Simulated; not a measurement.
# In8Ba2, a composed functional: a self-consistent calculation at fixed positions

Program: an electronic-structure code (development build), plane waves with its own PAW datasets. The cell is a known structure type with other elements put in, at an estimated volume. It was generated, and needn't be a real material.

## Input

Lengths are in Å, energies in eV and positions fractional. Keys for the starting density, mixing and convergence are left out.

```yaml
crystal:
  lattice:
    - [0.0, 5.108936, 0.0]
    - [5.923349, -2.554468, 0.0]
    - [-1.577641, 2.554468, -8.910019]
  atoms:
    - { symbol: In, position: [0.40451, 0.25814, 0.44912] }
    - { symbol: In, position: [0.59549, 0.74186, 0.55088] }
    - { symbol: In, position: [0.15147, 0.26137, 0.95843] }
    - { symbol: In, position: [0.84853, 0.73863, 0.04157] }
    - { symbol: In, position: [0.12513, 0.92911, 0.67885] }
    - { symbol: In, position: [0.87487, 0.07089, 0.32115] }
    - { symbol: In, position: [0.55169, 0.21847, 0.11509] }
    - { symbol: In, position: [0.44831, 0.78153, 0.88491] }
    - { symbol: Ba, position: [0.18161, 0.65051, 0.28729] }
    - { symbol: Ba, position: [0.81839, 0.34949, 0.71271] }
kpoints:
  mp_grid: { grid: [4, 3, 2], shift: [0.5, 0.0, 0.0] }
magnetization:
  spin_polarized: false
scf:
  occupations: { method: fermi_dirac }
  lower_state_search: "off"
hamiltonian:
  pseudopotentials: { kind: paw }
  xc: { exchange: rpw86, correlation: lyp }
basis:
  ecutwfc: 420
```

## Result

- Free energy: -57142.9496 eV per cell, -5714.2950 eV per atom (its zero depends on the PAW datasets)
- Energy extrapolated to zero smearing: -57142.8940 eV per cell
- Valence electrons: 124
- k-points at the start of the run: 12
- Spin: not polarised

Electrons near each atom are the smooth valence density's integral over a sphere (radii in Å: In 1.40, Ba 1.40). The spheres may overlap, only waves up to 11 Å⁻¹ are summed, and the values aren't ionic charges.

| Atom | Electrons |
|---|---|
| In 1 | 11.62 |
| In 2 | 11.62 |
| In 3 | 11.57 |
| In 4 | 11.57 |
| In 5 | 11.59 |
| In 6 | 11.59 |
| In 7 | 11.55 |
| In 8 | 11.55 |
| Ba 9 | 7.44 |
| Ba 10 | 7.44 |

Long-wave Fourier components of the smooth valence density, as the integral over the cell of the density times exp(-iG·r), in electrons:

| h k l | d, Å | Re | Im |
|---|---|---|---|
| 0 0 1 | 8.910 | 4.06 | 0.00 |
| 0 1 0 | 5.833 | 13.1 | 0.00 |
| 0 1 -1 | 5.324 | 8.91 | 0.00 |
| 1 0 0 | 4.606 | -4.83 | 0.00 |
| 1 -1 1 | 4.606 | -4.82 | 0.00 |
| 0 1 1 | 4.531 | -16.2 | 0.00 |
| 0 0 2 | 4.455 | 12.8 | 0.00 |
| 1 0 1 | 4.450 | 12.6 | 0.00 |
| 1 -1 0 | 4.450 | 12.6 | 0.00 |
| 0 1 -2 | 3.882 | -11.3 | 0.00 |
| 1 0 -1 | 3.808 | -2.43 | 0.00 |
| 1 -1 2 | 3.808 | -2.43 | 0.00 |
| 1 0 2 | 3.557 | -3.41 | 0.00 |
| 1 -1 -1 | 3.557 | -3.40 | 0.00 |

This state isn't known to be the ground state.
